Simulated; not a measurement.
# AlN2Br2, PBEsol: a self-consistent calculation at fixed positions

Program: an electronic-structure code (development build), plane waves with its own PAW datasets. The cell is a known structure type with other elements put in, then strained and with its atoms displaced. It was generated, and needn't be a real material.

## Input

Lengths are in Å, energies in eV and positions fractional. Keys for the starting density, mixing and convergence are left out.

```yaml
crystal:
  lattice:
    - [4.193666, 4.274909, -0.084014]
    - [4.142376, -4.223619, 0.019798]
    - [0.031019, 0.050145, -4.152785]
  atoms:
    - { symbol: Al, position: [0.00289, 0.005794, 0.938829] }
    - { symbol: "N", position: [0.230835, 0.734211, 0.002849] }
    - { symbol: "N", position: [0.78931, 0.261722, 0.021802] }
    - { symbol: Br, position: [0.222121, 0.260719, 0.527062] }
    - { symbol: Br, position: [0.744872, 0.79528, 0.488768] }
kpoints:
  mp_grid: { grid: [3, 3, 4], shift: [0.0, 0.5, 0.0] }
magnetization:
  spin_polarized: false
scf:
  occupations: { method: fermi_dirac }
  lower_state_search: "off"
hamiltonian:
  pseudopotentials: { kind: paw }
  xc: pbesol
basis:
  ecutwfc: 420
```

## Result

- Free energy: -6745.4005 eV per cell, -1349.0801 eV per atom (its zero depends on the PAW datasets)
- Energy extrapolated to zero smearing: -6745.1954 eV per cell
- Valence electrons: 27
- k-points at the start of the run: 19
- Spin: not polarised

Electrons near each atom are the smooth valence density's integral over a sphere (radii in Å: Al 1.40, N 1.02, Br 1.40). The spheres may overlap, only waves up to 11 Å⁻¹ are summed, and the values aren't ionic charges.

| Atom | Electrons |
|---|---|
| Al 1 | 1.98 |
| N 2 | 4.16 |
| N 3 | 4.20 |
| Br 4 | 5.87 |
| Br 5 | 5.86 |

Long-wave Fourier components of the smooth valence density, as its integral over the cell times exp(-iG·r), in electrons:

| h k l | d, Å | Re | Im |
|---|---|---|---|
| 1 0 0 | 5.986 | 4.19 | -0.03 |
| 0 1 0 | 5.915 | 2.12 | -0.29 |
| 1 -1 0 | 4.248 | 1.64 | 3.07 |
| 1 1 0 | 4.167 | 0.26 | 0.16 |
| 0 0 1 | 4.152 | 0.31 | 0.23 |
| 1 0 1 | 3.457 | 2.64 | 0.04 |
| 0 1 -1 | 3.408 | -1.26 | -0.14 |
| 0 1 1 | 3.388 | -0.42 | 0.29 |
| 1 0 -1 | 3.368 | 0.08 | -0.44 |
| 1 -1 1 | 3.006 | -11.2 | -0.06 |
| 2 0 0 | 2.993 | -10.8 | -0.37 |
| 1 1 1 | 2.963 | 11.8 | -1.33 |
| 0 2 0 | 2.957 | -10.7 | 1.60 |
| 1 -1 -1 | 2.934 | -10.9 | -1.89 |

This state isn't known to be the ground state.
